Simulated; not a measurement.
# O6Cr2, PBE with spin-orbit coupling: a self-consistent calculation at fixed positions

Program: an electronic-structure code (development build), plane waves with its own PAW datasets. The cell matches entry 1535017 of the Crystallography Open Database, at 1.000 times its volume per atom.

## Input

Lengths are in Å, energies in eV and positions fractional. Keys for the starting density, mixing and convergence are left out.

```yaml
crystal:
  lattice:
    - [2.3945, 4.2785, 0.0]
    - [2.3945, -4.2785, 0.0]
    - [0.0, 0.0, -5.743]
  atoms:
    - { symbol: O, position: [0.142, 0.458, 0.75] }
    - { symbol: O, position: [0.458, 0.142, 0.25] }
    - { symbol: Cr, position: [0.9, 0.1, 0.75] }
    - { symbol: Cr, position: [0.1, 0.9, 0.25] }
    - { symbol: O, position: [0.883, 0.883, 0.0] }
    - { symbol: O, position: [0.883, 0.883, 0.5] }
    - { symbol: O, position: [0.658, 0.208, 0.75] }
    - { symbol: O, position: [0.208, 0.658, 0.25] }
kpoints:
  mp_grid: { grid: [4, 4, 3], shift: [0.0, 0.0, 0.0] }
magnetization:
  noncollinear: true
  spin_orbit: true
scf:
  occupations: { method: methfessel_paxton, width: 0.2272 }
hamiltonian:
  pseudopotentials: { kind: paw_fr }
  xc: pbe
basis:
  ecutwfc: 420
```

## Result

- Free energy: -10155.5645 eV per cell, -1269.4456 eV per atom (its zero depends on the PAW datasets)
- Energy extrapolated to zero smearing: -10155.5645 eV per cell
- Valence electrons: 64
- k-points at the start of the run: 14
- Spin: spinor wavefunctions, with every site's spin moment under 0.01 μB

Electrons near each atom are the smooth valence density's integral over a sphere (radii in Å: O 0.95, Cr 1.40). The spheres may overlap, only waves up to 11 Å⁻¹ are summed, and the values aren't ionic charges.

| Atom | Electrons |
|---|---|
| O 1 | 5.76 |
| O 2 | 5.76 |
| Cr 3 | 17.06 |
| Cr 4 | 17.06 |
| O 5 | 5.73 |
| O 6 | 5.73 |
| O 7 | 5.74 |
| O 8 | 5.74 |

Long-wave Fourier components of the smooth valence density, as its integral over the cell times exp(-iG·r), in electrons:

| h k l | d, Å | Re | Im |
|---|---|---|---|
| 1 -1 0 | 4.279 | 3.15 | 0.00 |
| 0 1 0 | 4.179 | 21.9 | 0.95 |
| 1 0 0 | 4.179 | 21.9 | 0.95 |
| 1 -1 1 | 3.431 | -24.6 | 0.00 |
| 1 -1 -1 | 3.431 | 24.6 | 0.00 |
| 0 1 1 | 3.379 | 17.6 | -3.72 |
| 0 1 -1 | 3.379 | -17.6 | 3.72 |
| 1 0 1 | 3.379 | -17.6 | 3.72 |
| 1 0 -1 | 3.379 | 17.6 | -3.72 |
| 0 0 2 | 2.872 | -26.3 | 0.00 |
| 1 -2 0 | 2.451 | 5.92 | -13.4 |
| 2 -1 0 | 2.451 | 5.92 | 13.4 |
| 1 1 0 | 2.394 | 15.3 | 17.1 |
| 1 -1 2 | 2.384 | 12.7 | 0.00 |

This state isn't known to be the ground state.
